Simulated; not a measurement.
# Ir4Sr2, PBE: a self-consistent calculation at fixed positions

Program: an electronic-structure code (development build), plane waves with its own PAW datasets. The cell is a known structure type with other elements put in, at an estimated volume. It was generated, and needn't be a real material.

## Input

Lengths are in Å, energies in eV and positions fractional. Keys for the starting density, mixing and convergence are left out.

```yaml
crystal:
  lattice:
    - [0.0, 3.914095, 3.914095]
    - [3.914095, 0.0, 3.914095]
    - [3.914095, 3.914095, 0.0]
  atoms:
    - { symbol: Ir, position: [0.625, 0.625, 0.625] }
    - { symbol: Ir, position: [0.125, 0.625, 0.625] }
    - { symbol: Ir, position: [0.625, 0.625, 0.125] }
    - { symbol: Ir, position: [0.625, 0.125, 0.625] }
    - { symbol: Sr, position: [0.0, 0.0, 0.0] }
    - { symbol: Sr, position: [0.25, 0.25, 0.25] }
kpoints:
  mp_grid: { grid: [4, 4, 4], shift: [0.0, 0.0, 0.0] }
magnetization:
  spin_polarized: false
scf:
  occupations: { method: fermi_dirac, width: 0.1151 }
  lower_state_search: "off"
hamiltonian:
  pseudopotentials: { kind: paw }
  xc: pbe
basis:
  ecutwfc: 420
```

## Result

- Free energy: -54831.2418 eV per cell, -9138.5403 eV per atom (its zero depends on the PAW datasets)
- Energy extrapolated to zero smearing: -54831.1098 eV per cell
- Valence electrons: 88
- k-points at the start of the run: 8
- Spin: not polarised

Electrons near each atom are the smooth valence density's integral over a sphere (radii in Å: Ir 1.40, Sr 1.40). The spheres may overlap, only waves up to 11 Å⁻¹ are summed, and the values aren't ionic charges.

| Atom | Electrons |
|---|---|
| Ir 1 | 15.89 |
| Ir 2 | 15.89 |
| Ir 3 | 15.89 |
| Ir 4 | 15.89 |
| Sr 5 | 8.18 |
| Sr 6 | 8.18 |

Long-wave Fourier components of the smooth valence density, as its integral over the cell times exp(-iG·r), in electrons:

| h k l | d, Å | Re | Im |
|---|---|---|---|
| 0 0 1 | 4.520 | -12.0 | 12.0 |
| 0 1 0 | 4.520 | -12.0 | 12.0 |
| 1 0 0 | 4.520 | -12.0 | 12.0 |
| 1 1 1 | 4.520 | -12.0 | -12.0 |
| 0 1 -1 | 2.768 | 8.15 | 0.00 |
| 1 0 -1 | 2.768 | 8.15 | 0.00 |
| 1 1 2 | 2.768 | 8.15 | 0.00 |
| 1 -1 0 | 2.768 | 8.15 | 0.00 |
| 1 2 1 | 2.768 | 8.15 | 0.00 |
| 2 1 1 | 2.768 | 8.15 | 0.00 |
| 0 1 2 | 2.360 | 13.8 | 13.8 |
| 0 2 1 | 2.360 | 13.8 | 13.8 |
| 1 0 2 | 2.360 | 13.8 | 13.8 |
| 1 -1 1 | 2.360 | 13.8 | -13.8 |

This state isn't known to be the ground state.
